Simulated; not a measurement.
# La4Rh4, r2SCAN: a self-consistent calculation at fixed positions

Program: an electronic-structure code (development build), plane waves with its own PAW datasets. The cell is disordered. It was generated, and needn't be a real material.

## Input

Lengths are in Å, energies in eV and positions fractional. Keys for the starting density, mixing and convergence are left out.

```yaml
crystal:
  lattice:
    - [7.341934, 0.576708, -0.047194]
    - [0.655409, 5.78646, -0.236365]
    - [-0.718955, 0.350721, 6.249403]
  atoms:
    - { symbol: La, position: [0.569135, 0.051195, 0.459465] }
    - { symbol: La, position: [0.762048, 0.415374, 0.197117] }
    - { symbol: La, position: [0.945766, 0.21541, 0.73852] }
    - { symbol: La, position: [0.082102, 0.679306, 0.494339] }
    - { symbol: Rh, position: [0.282062, 0.879842, 0.172315] }
    - { symbol: Rh, position: [0.384965, 0.473132, 0.895628] }
    - { symbol: Rh, position: [0.020229, 0.670183, 0.975544] }
    - { symbol: Rh, position: [0.349582, 0.941325, 0.786685] }
kpoints:
  mp_grid: { grid: [3, 3, 3], shift: [0.0, 0.5, 0.0] }
magnetization:
  spin_polarized: false
scf:
  occupations: { method: fermi_dirac }
  lower_state_search: "off"
hamiltonian:
  pseudopotentials: { kind: paw }
  xc: r2scan
basis:
  ecutwfc: 500
```

## Result

- Free energy: -50716.5131 eV per cell, -6339.5641 eV per atom (its zero depends on the PAW datasets)
- Energy extrapolated to zero smearing: -50716.3309 eV per cell
- Valence electrons: 112
- k-points at the start of the run: 14
- Spin: not polarised

Electrons near each atom are the smooth valence density's integral over a sphere (radii in Å: La 1.40, Rh 1.40). The spheres may overlap, only waves up to 11 Å⁻¹ are summed, and the values aren't ionic charges.

| Atom | Electrons |
|---|---|
| La 1 | 8.23 |
| La 2 | 8.24 |
| La 3 | 8.24 |
| La 4 | 8.22 |
| Rh 5 | 16.07 |
| Rh 6 | 15.90 |
| Rh 7 | 16.07 |
| Rh 8 | 16.06 |

Long-wave Fourier components of the smooth valence density, as its integral over the cell times exp(-iG·r), in electrons:

| h k l | d, Å | Re | Im |
|---|---|---|---|
| 1 0 0 | 7.180 | 0.25 | -29.1 |
| 0 0 1 | 6.256 | 23.5 | 11.1 |
| 0 1 0 | 5.720 | 1.89 | 19.1 |
| 1 0 -1 | 5.020 | -7.98 | -13.3 |
| 1 1 0 | 4.961 | 9.83 | -2.12 |
| 1 0 1 | 4.462 | 11.2 | -17.7 |
| 0 1 1 | 4.275 | -8.73 | 10.4 |
| 0 1 -1 | 4.170 | -20.0 | 11.4 |
| 1 -1 0 | 4.107 | -33.4 | -20.3 |
| 1 1 -1 | 4.006 | 12.7 | 4.33 |
| 1 1 1 | 3.778 | 3.67 | -2.05 |
| 2 0 0 | 3.590 | 3.17 | 21.3 |
| 1 -1 -1 | 3.576 | 13.5 | -16.6 |
| 2 1 0 | 3.343 | -8.54 | 3.08 |

This state isn't known to be the ground state.
